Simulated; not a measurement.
# Ga2B2O6, ωPBEh: a self-consistent calculation at fixed positions

Program: an electronic-structure code (development build), plane waves with its own PAW datasets. The cell is strained, with displaced atoms. It was generated, and needn't be a real material.

## Input

Lengths are in Å, energies in eV and positions fractional. Keys for the starting density, mixing and convergence are left out.

```yaml
crystal:
  lattice:
    - [2.235894, 4.02342, -0.02412]
    - [-2.117337, 3.954971, -0.015362]
    - [-0.048584, -2.683055, 4.796257]
  atoms:
    - { symbol: Ga, position: [0.032089, 0.979563, 0.99424] }
    - { symbol: Ga, position: [0.498453, 0.495664, 0.5005] }
    - { symbol: B, position: [0.248861, 0.255653, 0.75981] }
    - { symbol: B, position: [0.742872, 0.763877, 0.260573] }
    - { symbol: O, position: [0.55587, 0.244854, 0.751457] }
    - { symbol: O, position: [0.951275, 0.562708, 0.760159] }
    - { symbol: O, position: [0.249741, 0.953965, 0.743045] }
    - { symbol: O, position: [0.455222, 0.736166, 0.240597] }
    - { symbol: O, position: [0.052295, 0.451486, 0.235188] }
    - { symbol: O, position: [0.743484, 0.061422, 0.247193] }
kpoints:
  mp_grid: { grid: [3, 3, 2], shift: [0, 0, 0] }
magnetization:
  spin_polarized: false
scf:
  occupations: { method: cold, width: 0.0119 }
hamiltonian:
  pseudopotentials: { kind: paw }
  xc: wpbeh
basis:
  ecutwfc: 420
```

## Result

The hybrid ran on the mesh above. Its free energy and density were then corrected to a 5×5×4 mesh, by adding the change that a PBE run showed between the two meshes.

- Free energy: -11290.6753 eV per cell, -1129.0675 eV per atom (its zero depends on the PAW datasets)
- Valence electrons: 68
- k-points at the start of the run: 10
- Spin: not polarised

Electrons near each atom are the smooth valence density's integral over a sphere (radii in Å: Ga 1.40, B 1.15, O 0.95). The spheres may overlap, only waves up to 11 Å⁻¹ are summed, and the values aren't ionic charges.

| Atom | Electrons |
|---|---|
| Ga 1 | 13.03 |
| Ga 2 | 12.86 |
| B 3 | 5.79 |
| B 4 | 5.57 |
| O 5 | 5.96 |
| O 6 | 6.04 |
| O 7 | 6.05 |
| O 8 | 6.03 |
| O 9 | 5.99 |
| O 10 | 5.98 |

Long-wave Fourier components of the smooth valence density, as its integral over the cell times exp(-iG·r), in electrons:

| h k l | d, Å | Re | Im |
|---|---|---|---|
| 0 0 1 | 4.783 | 1.08 | 0.42 |
| 1 1 -1 | 3.852 | -0.53 | -0.91 |
| 1 0 0 | 3.729 | -0.45 | -1.85 |
| 0 1 0 | 3.647 | -0.24 | 0.89 |
| 1 1 0 | 3.471 | 12.9 | 0.31 |
| 1 0 -1 | 3.418 | 12.7 | -2.50 |
| 0 1 -1 | 3.341 | 12.1 | 0.45 |
| 1 1 -2 | 2.680 | 22.3 | -1.14 |
| 1 0 1 | 2.620 | 21.8 | -0.90 |
| 0 1 1 | 2.598 | 20.2 | 2.22 |
| 0 0 2 | 2.391 | -8.56 | -0.34 |
| 1 1 1 | 2.318 | -0.68 | -0.86 |
| 1 0 -2 | 2.314 | 0.64 | -2.57 |
| 2 1 -1 | 2.300 | 5.84 | -1.39 |

This state isn't known to be the ground state.
